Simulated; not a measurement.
# Ni4Ta4Ge8, r2SCAN: a self-consistent calculation at fixed positions

Program: an electronic-structure code (development build), plane waves with its own PAW datasets. The cell is a known structure type with other elements put in, then strained and with its atoms displaced. It was generated, and needn't be a real material.

## Input

Lengths are in Å, energies in eV and positions fractional. Keys for the starting density, mixing and convergence are left out.

```yaml
crystal:
  lattice:
    - [7.055728, 0.020816, -0.037518]
    - [0.010696, 3.608033, -0.007505]
    - [-0.050747, -0.019756, 9.433316]
  atoms:
    - { symbol: Ni, position: [0.995921, 0.262183, 0.621733] }
    - { symbol: Ni, position: [0.500141, 0.739221, 0.114092] }
    - { symbol: Ni, position: [0.507712, 0.240272, 0.880404] }
    - { symbol: Ni, position: [0.000511, 0.759627, 0.375224] }
    - { symbol: Ta, position: [0.131644, 0.259815, 0.127442] }
    - { symbol: Ta, position: [0.367935, 0.751071, 0.627043] }
    - { symbol: Ta, position: [0.634493, 0.243568, 0.368555] }
    - { symbol: Ta, position: [0.866769, 0.740184, 0.874539] }
    - { symbol: Ge, position: [0.174822, 0.245448, 0.834544] }
    - { symbol: Ge, position: [0.322196, 0.74058, 0.347099] }
    - { symbol: Ge, position: [0.666794, 0.221256, 0.665777] }
    - { symbol: Ge, position: [0.824316, 0.749134, 0.157298] }
    - { symbol: Ge, position: [0.239566, 0.26313, 0.406329] }
    - { symbol: Ge, position: [0.250754, 0.758009, 0.909715] }
    - { symbol: Ge, position: [0.740092, 0.247338, 0.090753] }
    - { symbol: Ge, position: [0.756643, 0.762832, 0.600468] }
kpoints:
  mp_grid: { grid: [3, 5, 2], shift: [0.5, 0.0, 0.5] }
magnetization:
  spin_polarized: false
scf:
  occupations: { method: methfessel_paxton, width: 0.0569 }
  lower_state_search: "off"
hamiltonian:
  pseudopotentials: { kind: paw }
  xc: r2scan
basis:
  ecutwfc: 500
```

## Result

- Free energy: -97563.8737 eV per cell, -6097.7421 eV per atom (its zero depends on the PAW datasets)
- Energy extrapolated to zero smearing: -97563.8739 eV per cell
- Valence electrons: 236
- k-points at the start of the run: 15
- Spin: not polarised

Electrons near each atom are the smooth valence density's integral over a sphere (radii in Å: Ni 1.38, Ta 1.40, Ge 1.40). The spheres may overlap, only waves up to 11 Å⁻¹ are summed, and the values aren't ionic charges.

| Atom | Electrons |
|---|---|
| Ni 1 | 17.78 |
| Ni 2 | 17.75 |
| Ni 3 | 17.79 |
| Ni 4 | 17.80 |
| Ta 5 | 11.05 |
| Ta 6 | 11.08 |
| Ta 7 | 10.99 |
| Ta 8 | 11.12 |
| Ge 9 | 14.23 |
| Ge 10 | 14.38 |
| Ge 11 | 14.34 |
| Ge 12 | 14.31 |
| Ge 13 | 14.30 |
| Ge 14 | 14.20 |
| Ge 15 | 14.27 |
| Ge 16 | 14.24 |

Long-wave Fourier components of the smooth valence density, as its integral over the cell times exp(-iG·r), in electrons:

| h k l | d, Å | Re | Im |
|---|---|---|---|
| 0 0 1 | 9.433 | 1.61 | 1.26 |
| 1 0 0 | 7.055 | 0.21 | 1.02 |
| 1 0 -1 | 5.679 | -17.1 | 3.41 |
| 1 0 1 | 5.621 | -19.4 | 1.08 |
| 0 0 2 | 4.716 | 0.35 | -0.01 |
| 1 0 -2 | 3.941 | -52.6 | -2.38 |
| 1 0 2 | 3.902 | 48.6 | -0.59 |
| 0 1 0 | 3.608 | 1.29 | 0.21 |
| 2 0 0 | 3.528 | -10.5 | -3.37 |
| 0 1 -1 | 3.374 | -30.5 | -2.92 |
| 0 1 1 | 3.365 | 29.2 | 3.61 |
| 2 0 -1 | 3.316 | -5.68 | -2.46 |
| 2 0 1 | 3.293 | 6.05 | -1.57 |
| 1 1 0 | 3.220 | -0.69 | 4.03 |

This state isn't known to be the ground state.
